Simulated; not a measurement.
# B3N6LiSr4, PBE: a self-consistent calculation at fixed positions

Program: an electronic-structure code (development build), plane waves with its own PAW datasets. The cell is strained, with displaced atoms. It was generated, and needn't be a real material.

## Input

Lengths are in Å, energies in eV and positions fractional. Keys for the starting density, mixing and convergence are left out.

```yaml
crystal:
  lattice:
    - [-3.755126, 3.748619, 3.759538]
    - [3.747929, -3.744522, 3.748243]
    - [3.750643, 3.740038, -3.755441]
  atoms:
    - { symbol: B, position: [0.00452, 0.51076, 0.506881] }
    - { symbol: B, position: [0.517317, 0.999981, 0.505568] }
    - { symbol: B, position: [0.508881, 0.496469, 0.005086] }
    - { symbol: "N", position: [0.008228, 0.322619, 0.320146] }
    - { symbol: "N", position: [0.309454, 0.992133, 0.312858] }
    - { symbol: "N", position: [0.982418, 0.668162, 0.663919] }
    - { symbol: "N", position: [0.682241, 0.000639, 0.675338] }
    - { symbol: "N", position: [0.330523, 0.337291, 0.014676] }
    - { symbol: "N", position: [0.681195, 0.674643, 0.981852] }
    - { symbol: Li, position: [0.97857, 0.990888, 0.991851] }
    - { symbol: Sr, position: [0.513342, 0.514235, 0.506742] }
    - { symbol: Sr, position: [0.486103, 0.989551, 0.992649] }
    - { symbol: Sr, position: [0.004288, 0.993927, 0.49586] }
    - { symbol: Sr, position: [0.000138, 0.497129, 0.002927] }
kpoints:
  mp_grid: { grid: [4, 4, 4], shift: [0.0, 0.0, 0.5] }
magnetization:
  spin_polarized: false
scf:
  occupations: { method: fermi_dirac }
  lower_state_search: "off"
hamiltonian:
  pseudopotentials: { kind: paw }
  xc: pbe
basis:
  ecutwfc: 420
```

## Result

- Free energy: -17167.5322 eV per cell, -1226.2523 eV per atom (its zero depends on the PAW datasets)
- Energy extrapolated to zero smearing: -17167.5322 eV per cell
- Valence electrons: 82
- k-points at the start of the run: 32
- Spin: not polarised

Electrons near each atom are the smooth valence density's integral over a sphere (radii in Å: B 1.15, N 1.02, Li 1.40, Sr 1.40). The spheres may overlap, only waves up to 11 Å⁻¹ are summed, and the values aren't ionic charges.

| Atom | Electrons |
|---|---|
| B 1 | 4.46 |
| B 2 | 4.37 |
| B 3 | 4.33 |
| N 4 | 4.97 |
| N 5 | 4.92 |
| N 6 | 5.19 |
| N 7 | 5.21 |
| N 8 | 5.11 |
| N 9 | 5.01 |
| Li 10 | 2.72 |
| Sr 11 | 8.12 |
| Sr 12 | 8.06 |
| Sr 13 | 8.08 |
| Sr 14 | 8.09 |

Long-wave Fourier components of the smooth valence density, as its integral over the cell times exp(-iG·r), in electrons:

| h k l | d, Å | Re | Im |
|---|---|---|---|
| 1 0 -1 | 5.311 | 2.57 | 0.13 |
| 1 0 0 | 5.305 | 1.75 | 0.70 |
| 1 -1 0 | 5.302 | 2.05 | -0.31 |
| 0 1 0 | 5.301 | 0.61 | 1.78 |
| 0 1 -1 | 5.299 | 1.75 | -0.71 |
| 0 0 1 | 5.296 | 1.20 | 0.22 |
| 1 1 -1 | 3.754 | -5.02 | 0.71 |
| 1 -1 -1 | 3.749 | -5.02 | 0.26 |
| 1 -1 1 | 3.744 | -5.23 | 0.41 |
| 2 0 -1 | 3.067 | -9.33 | 2.60 |
| 2 -1 -1 | 3.065 | -9.56 | 1.72 |
| 1 1 -2 | 3.063 | -11.0 | -0.26 |
| 2 -1 0 | 3.062 | -9.83 | 0.63 |
| 1 1 0 | 3.062 | -10.1 | -0.96 |

This state isn't known to be the ground state.
